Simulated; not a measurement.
# Gd2, a composed functional: a self-consistent calculation at fixed positions

Program: an electronic-structure code (development build), plane waves with its own PAW datasets. The cell matches entry 9010991 of the Crystallography Open Database, at 1.008 times its volume per atom.

## Input

Lengths are in Å, energies in eV and positions fractional. Keys for the starting density, mixing and convergence are left out.

```yaml
crystal:
  lattice:
    - [3.64594686, 0.0, 0.0]
    - [-1.82297343, 3.15748424, 0.0]
    - [0.0, 0.0, 5.79841923]
  atoms:
    - { symbol: Gd, position: [0.33333, 0.66667, 0.25] }
    - { symbol: Gd, position: [0.66666, 0.33333, 0.75] }
kpoints:
  mp_grid: { grid: [6, 6, 3], shift: [0.0, 0.0, 0.5] }
magnetization:
  spin_polarized: false
scf:
  occupations: { method: cold, width: 0.0411 }
hamiltonian:
  pseudopotentials: { kind: paw }
  xc: { exchange: r2scan, correlation: pbesol }
basis:
  ecutwfc: 500
```

## Result

- Free energy: -18698.8778 eV per cell, -9349.4389 eV per atom (its zero depends on the PAW datasets)
- Energy extrapolated to zero smearing: -18698.8770 eV per cell
- Valence electrons: 36
- k-points at the start of the run: 56 (the crystal's symmetry wasn't imposed)
- Spin: not polarised

Electrons near each atom are the smooth valence density's integral over a sphere (radii in Å: Gd 1.40). The spheres may overlap, only waves up to 11 Å⁻¹ are summed, and the values aren't ionic charges.

| Atom | Electrons |
|---|---|
| Gd 1 | 15.88 |
| Gd 2 | 15.88 |

Long-wave Fourier components of the smooth valence density, as its integral over the cell times exp(-iG·r), in electrons:

| h k l | d, Å | Re | Im |
|---|---|---|---|
| 0 1 0 | 3.158 | -10.8 | 0.00 |
| 1 0 0 | 3.158 | -10.8 | 0.00 |
| 1 -1 0 | 3.158 | -10.8 | 0.00 |
| 0 0 2 | 2.899 | -20.4 | 0.00 |
| 0 1 1 | 2.773 | 17.1 | 0.00 |
| 0 1 -1 | 2.773 | -17.1 | 0.00 |
| 1 0 1 | 2.773 | -17.1 | 0.00 |
| 1 0 -1 | 2.773 | 17.1 | 0.00 |
| 1 -1 1 | 2.773 | 17.1 | 0.00 |
| 1 -1 -1 | 2.773 | -17.1 | 0.00 |
| 0 1 2 | 2.135 | 7.46 | 0.00 |
| 0 1 -2 | 2.135 | 7.46 | 0.00 |
| 1 0 2 | 2.135 | 7.46 | 0.00 |
| 1 0 -2 | 2.135 | 7.46 | 0.00 |

This state isn't known to be the ground state.
